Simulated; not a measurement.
# F12Cr2Hg2, a composed functional: a self-consistent calculation at fixed positions

Program: an electronic-structure code (development build), plane waves with its own PAW datasets. The cell is a slab in vacuum. It was generated, and needn't be a real material.

## Input

Lengths are in Å, energies in eV and positions fractional. Keys for the starting density, mixing and convergence are left out.

```yaml
crystal:
  lattice:
    - [5.443955, 0.0, 0.0]
    - [-2.313643, -4.4568, 0.0]
    - [0.0, 0.0, 24.74660175]
  atoms:
    - { symbol: F, position: [0.646637, 0.83261, 0.42459282] }
    - { symbol: F, position: [0.377762, 0.184526, 0.59205554] }
    - { symbol: F, position: [0.722964, 0.319728, 0.36915428] }
    - { symbol: F, position: [0.469746, 0.69887, 0.5379825] }
    - { symbol: F, position: [0.533034, 0.273225, 0.486266] }
    - { symbol: F, position: [0.280899, 0.626855, 0.6565185] }
    - { symbol: F, position: [0.201708, 0.408673, 0.34348151] }
    - { symbol: F, position: [0.935283, 0.784405, 0.51229992] }
    - { symbol: F, position: [0.110427, 0.899841, 0.39484736] }
    - { symbol: F, position: [0.848482, 0.268241, 0.5634887] }
    - { symbol: F, position: [0.031964, 0.318581, 0.44601795] }
    - { symbol: F, position: [0.771952, 0.688419, 0.61606257] }
    - { symbol: Cr, position: [0.923839, 0.125648, 0.38129043] }
    - { symbol: Cr, position: [0.651856, 0.469115, 0.55124407] }
    - { symbol: Hg, position: [0.284763, 0.790057, 0.46893455] }
    - { symbol: Hg, position: [0.026749, 0.163854, 0.63627339] }
kpoints:
  mp_grid: { grid: [4, 4, 1], shift: [0.5, 0.0, 0.0] }
magnetization:
  spin_polarized: false
scf:
  occupations: { method: fermi_dirac }
  lower_state_search: "off"
hamiltonian:
  pseudopotentials: { kind: paw }
  xc: { exchange: r2scan, correlation: pbe }
efield:
  axis: 3
  dipole_correction: true
basis:
  ecutwfc: 500
```

## Result

- Free energy: -44130.0760 eV per cell, -2758.1297 eV per atom (its zero depends on the PAW datasets)
- Energy extrapolated to zero smearing: -44129.7619 eV per cell
- Valence electrons: 152
- k-points at the start of the run: 8
- Spin: not polarised

Electrons near each atom are the smooth valence density's integral over a sphere (radii in Å: F 0.96, Cr 1.40, Hg 1.40). The spheres may overlap, only waves up to 11 Å⁻¹ are summed, and the values aren't ionic charges.

| Atom | Electrons |
|---|---|
| F 1 | 6.75 |
| F 2 | 6.77 |
| F 3 | 6.70 |
| F 4 | 6.76 |
| F 5 | 6.75 |
| F 6 | 6.64 |
| F 7 | 6.70 |
| F 8 | 6.75 |
| F 9 | 6.74 |
| F 10 | 6.76 |
| F 11 | 6.75 |
| F 12 | 6.73 |
| Cr 13 | 14.65 |
| Cr 14 | 14.88 |
| Hg 15 | 18.50 |
| Hg 16 | 18.38 |

Long-wave Fourier components of the smooth valence density, as its integral over the cell times exp(-iG·r), in electrons:

| h k l | d, Å | Re | Im |
|---|---|---|---|
| 0 0 1 | 24.747 | -125 | 3.97 |
| 0 0 2 | 12.373 | 60.4 | -4.08 |
| 0 0 3 | 8.249 | 1.85 | 0.14 |
| 0 0 4 | 6.187 | -30.3 | 4.29 |
| 0 0 5 | 4.949 | 20.9 | -5.22 |
| 1 0 0 | 4.832 | 16.0 | -0.88 |
| 1 0 1 | 4.742 | -7.63 | -3.64 |
| 1 0 -1 | 4.742 | -7.97 | 1.08 |
| 1 0 2 | 4.501 | -7.76 | 10.2 |
| 1 0 -2 | 4.501 | -14.3 | -1.42 |
| 0 1 0 | 4.457 | -0.31 | -9.54 |
| 1 -1 0 | 4.455 | 3.93 | 14.2 |
| 0 1 1 | 4.386 | -0.13 | -2.08 |
| 0 1 -1 | 4.386 | 0.70 | 8.06 |

This state isn't known to be the ground state.
